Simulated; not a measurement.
# Ru2F6, PBE with spin-orbit coupling: a self-consistent calculation at fixed positions

Program: an electronic-structure code (development build), plane waves with its own PAW datasets. The cell matches entry 2310598 of the Crystallography Open Database, at 1.037 times its volume per atom.

## Input

Lengths are in Å, energies in eV and positions fractional. Keys for the starting density, mixing and convergence are left out.

```yaml
crystal:
  lattice:
    - [0.0, -2.829506, 4.155193]
    - [2.308408, -1.636253, -4.155193]
    - [3.165437, 1.636253, 4.155193]
  atoms:
    - { symbol: Ru, position: [0.0, 0.0, 0.0], spin: 2, spin_axis: [0.57828, 0.29892, 0.7591] }
    - { symbol: Ru, position: [0.5, 0.5, 0.5], spin: 2, spin_axis: [0.57828, 0.29892, 0.7591] }
    - { symbol: F, position: [0.4, 0.9, 0.75] }
    - { symbol: F, position: [0.1, 0.25, 0.75] }
    - { symbol: F, position: [0.75, 0.6, 0.75] }
    - { symbol: F, position: [0.6, 0.1, 0.25] }
    - { symbol: F, position: [0.9, 0.75, 0.25] }
    - { symbol: F, position: [0.25, 0.4, 0.25] }
kpoints:
  mp_grid: { grid: [4, 4, 4], shift: [0.0, 0.0, 0.0] }
magnetization:
  noncollinear: true
  spin_orbit: true
scf:
  occupations: { method: fermi_dirac, width: 0.0258 }
hamiltonian:
  pseudopotentials: { kind: paw_fr }
  xc: pbe
basis:
  ecutwfc: 420
```

## Result

- Free energy: -16606.7041 eV per cell, -2075.8380 eV per atom (its zero depends on the PAW datasets)
- Energy extrapolated to zero smearing: -16606.6982 eV per cell
- Valence electrons: 74
- k-points at the start of the run: 24
- Spin: spinor wavefunctions
- Total spin moment of the cell: about (1.6, 0.8, 0.6) μB

Electrons near each atom are the smooth valence density's integral over a sphere (radii in Å: Ru 1.40, F 0.96). The spheres may overlap, only waves up to 11 Å⁻¹ are summed, and the values aren't ionic charges. The spin moments are the program's own, under a smooth weight round each atom that overlaps its neighbours', so an atom can show some of a neighbour's spin and they needn't add up to the total.

| Atom | Electrons | Spin moment (x, y, z), μB |
|---|---|---|
| Ru 1 | 15.31 | 0.58, 0.30, 0.20 |
| Ru 2 | 15.31 | 0.58, 0.30, 0.20 |
| F 3 | 6.71 | 0.10, 0.05, 0.04 |
| F 4 | 6.71 | 0.11, 0.05, 0.04 |
| F 5 | 6.71 | 0.10, 0.06, 0.04 |
| F 6 | 6.71 | 0.10, 0.05, 0.04 |
| F 7 | 6.71 | 0.11, 0.05, 0.04 |
| F 8 | 6.71 | 0.10, 0.06, 0.04 |

Long-wave Fourier components of the smooth valence density, as its integral over the cell times exp(-iG·r), in electrons:

| h k l | d, Å | Re | Im |
|---|---|---|---|
| 1 -1 0 | 3.691 | 24.1 | 0.00 |
| 1 0 1 | 3.691 | 24.1 | 0.00 |
| 0 1 -1 | 3.691 | 24.1 | 0.00 |
| 0 1 1 | 2.719 | 15.6 | 0.00 |
| 1 0 -1 | 2.719 | 15.6 | 0.00 |
| 1 -1 2 | 2.719 | 15.6 | 0.00 |
| 1 1 0 | 2.514 | 1.55 | 0.00 |
| 1 -2 1 | 2.514 | 1.55 | 0.00 |
| 2 -1 1 | 2.514 | 1.55 | 0.00 |
| 0 0 2 | 2.321 | -12.8 | 0.00 |
| 1 1 1 | 2.210 | 22.4 | 0.00 |
| 1 1 -1 | 2.210 | -22.4 | 0.00 |
| 1 -2 0 | 2.210 | -22.4 | 0.00 |
| 2 -1 0 | 2.210 | 22.4 | 0.00 |

This state isn't known to be the ground state.
